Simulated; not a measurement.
# SiLiGa, HSE06 with spin-orbit coupling: a self-consistent calculation at fixed positions

Program: an electronic-structure code (development build), plane waves with its own PAW datasets. The cell is strained, with displaced atoms. It was generated, and needn't be a real material.

## Input

Lengths are in Å, energies in eV and positions fractional. Keys for the starting density, mixing and convergence are left out.

```yaml
crystal:
  lattice:
    - [-0.0186, 3.041778, 3.043456]
    - [2.959465, -0.019199, 3.044055]
    - [2.915976, 2.998888, 0.02429]
  atoms:
    - { symbol: Si, position: [0.519071, 0.554646, 0.43034] }
    - { symbol: Li, position: [0.017683, 0.981179, 0.990697] }
    - { symbol: Ga, position: [0.198751, 0.24477, 0.327284] }
kpoints:
  mp_grid: { grid: [3, 3, 3], shift: [0, 0, 0] }
magnetization:
  noncollinear: true
  spin_orbit: true
scf:
  occupations: { method: fermi_dirac, width: 0.0519 }
hamiltonian:
  pseudopotentials: { kind: paw_fr }
  xc: hse06
basis:
  ecutwfc: 420
```

## Result

The hybrid ran on the mesh above. Its free energy and density were then corrected to a 5×5×5 mesh, by adding the change that a PBE run showed between the two meshes.

- Free energy: -4623.6512 eV per cell, -1541.2171 eV per atom (its zero depends on the PAW datasets)
- Valence electrons: 20
- k-points at the start of the run: 14
- Spin: spinor wavefunctions, with every site's spin moment under 0.01 μB

Electrons near each atom are the smooth valence density's integral over a sphere (radii in Å: Si 1.40, Li 1.40, Ga 1.40). The spheres may overlap, only waves up to 11 Å⁻¹ are summed, and the values aren't ionic charges.

| Atom | Electrons |
|---|---|
| Si 1 | 3.21 |
| Li 2 | 2.82 |
| Ga 3 | 12.17 |

Long-wave Fourier components of the smooth valence density, as the integral over the cell of the density times exp(-iG·r), in electrons:

| h k l | d, Å | Re | Im |
|---|---|---|---|
| 0 1 0 | 3.491 | 0.80 | -9.03 |
| 1 0 0 | 3.490 | 3.51 | -9.39 |
| 1 1 1 | 3.461 | 1.71 | 9.88 |
| 0 0 1 | 3.424 | -3.86 | -9.01 |
| 1 1 0 | 3.031 | -5.76 | -3.64 |
| 1 0 1 | 3.029 | -6.15 | 1.73 |
| 0 1 1 | 2.946 | -5.33 | 4.37 |
| 2 1 1 | 2.151 | 8.80 | 1.31 |
| 1 -1 0 | 2.135 | 8.46 | 1.72 |
| 0 1 -1 | 2.134 | 7.90 | 3.65 |
| 1 2 1 | 2.122 | 8.76 | -0.45 |
| 1 0 -1 | 2.104 | 6.53 | 4.94 |
| 1 1 2 | 2.091 | 7.41 | -3.95 |
| 2 0 1 | 1.835 | 0.61 | 6.07 |

This state isn't known to be the ground state.
